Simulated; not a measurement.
# Ca2Sb2Cu2, HSE06: a self-consistent calculation at fixed positions

Program: an electronic-structure code (development build), plane waves with its own PAW datasets. The cell is strained, with displaced atoms. It was generated, and needn't be a real material.

## Input

Lengths are in Å, energies in eV and positions fractional. Keys for the starting density, mixing and convergence are left out.

```yaml
crystal:
  lattice:
    - [4.516958, 0.092086, 0.076594]
    - [-2.17873, 3.538344, 0.019821]
    - [0.140179, 0.122819, 8.468281]
  atoms:
    - { symbol: Ca, position: [0.019853, 0.009664, 0.001538] }
    - { symbol: Ca, position: [0.999981, 0.995975, 0.505514] }
    - { symbol: Sb, position: [0.336148, 0.669193, 0.748644] }
    - { symbol: Sb, position: [0.688189, 0.33002, 0.265839] }
    - { symbol: Cu, position: [0.348597, 0.659348, 0.251313] }
    - { symbol: Cu, position: [0.680506, 0.335142, 0.752233] }
kpoints:
  mp_grid: { grid: [3, 3, 1], shift: [0, 0, 0] }
magnetization:
  spin_polarized: false
scf:
  occupations: { method: fermi_dirac, width: 0.0924 }
hamiltonian:
  pseudopotentials: { kind: paw }
  xc: hse06
basis:
  ecutwfc: 420
```

## Result

The hybrid ran on the mesh above. Its free energy and density were then corrected to a 5×5×2 mesh, by adding the change that a PBE run showed between the two meshes.

- Free energy: -29865.3961 eV per cell, -4977.5660 eV per atom (its zero depends on the PAW datasets)
- Valence electrons: 88
- k-points at the start of the run: 5
- Spin: not polarised

Electrons near each atom are the smooth valence density's integral over a sphere (radii in Å: Ca 1.40, Sb 1.40, Cu 1.40). The spheres may overlap, only waves up to 11 Å⁻¹ are summed, and the values aren't ionic charges.

| Atom | Electrons |
|---|---|
| Ca 1 | 8.36 |
| Ca 2 | 8.41 |
| Sb 3 | 13.41 |
| Sb 4 | 13.39 |
| Cu 5 | 18.74 |
| Cu 6 | 18.75 |

Long-wave Fourier components of the smooth valence density, as the integral over the cell of the density times exp(-iG·r), in electrons:

| h k l | d, Å | Re | Im |
|---|---|---|---|
| 0 0 1 | 8.462 | -1.40 | 0.29 |
| 0 0 2 | 4.231 | -41.2 | 2.15 |
| 1 0 0 | 3.892 | -12.4 | 1.39 |
| 1 -1 0 | 3.747 | -13.7 | 1.99 |
| 1 0 1 | 3.596 | -8.41 | -0.15 |
| 0 1 0 | 3.581 | -13.6 | -0.54 |
| 1 0 -1 | 3.478 | 9.24 | -2.55 |
| 1 -1 1 | 3.441 | 11.4 | -1.39 |
| 1 -1 -1 | 3.412 | -10.3 | 1.70 |
| 0 1 1 | 3.333 | 9.51 | 0.50 |
| 0 1 -1 | 3.263 | -8.69 | -0.57 |
| 1 0 2 | 2.929 | 31.2 | -3.81 |
| 1 -1 2 | 2.821 | 34.7 | -4.57 |
| 0 0 3 | 2.821 | 2.45 | 0.04 |

This state isn't known to be the ground state.
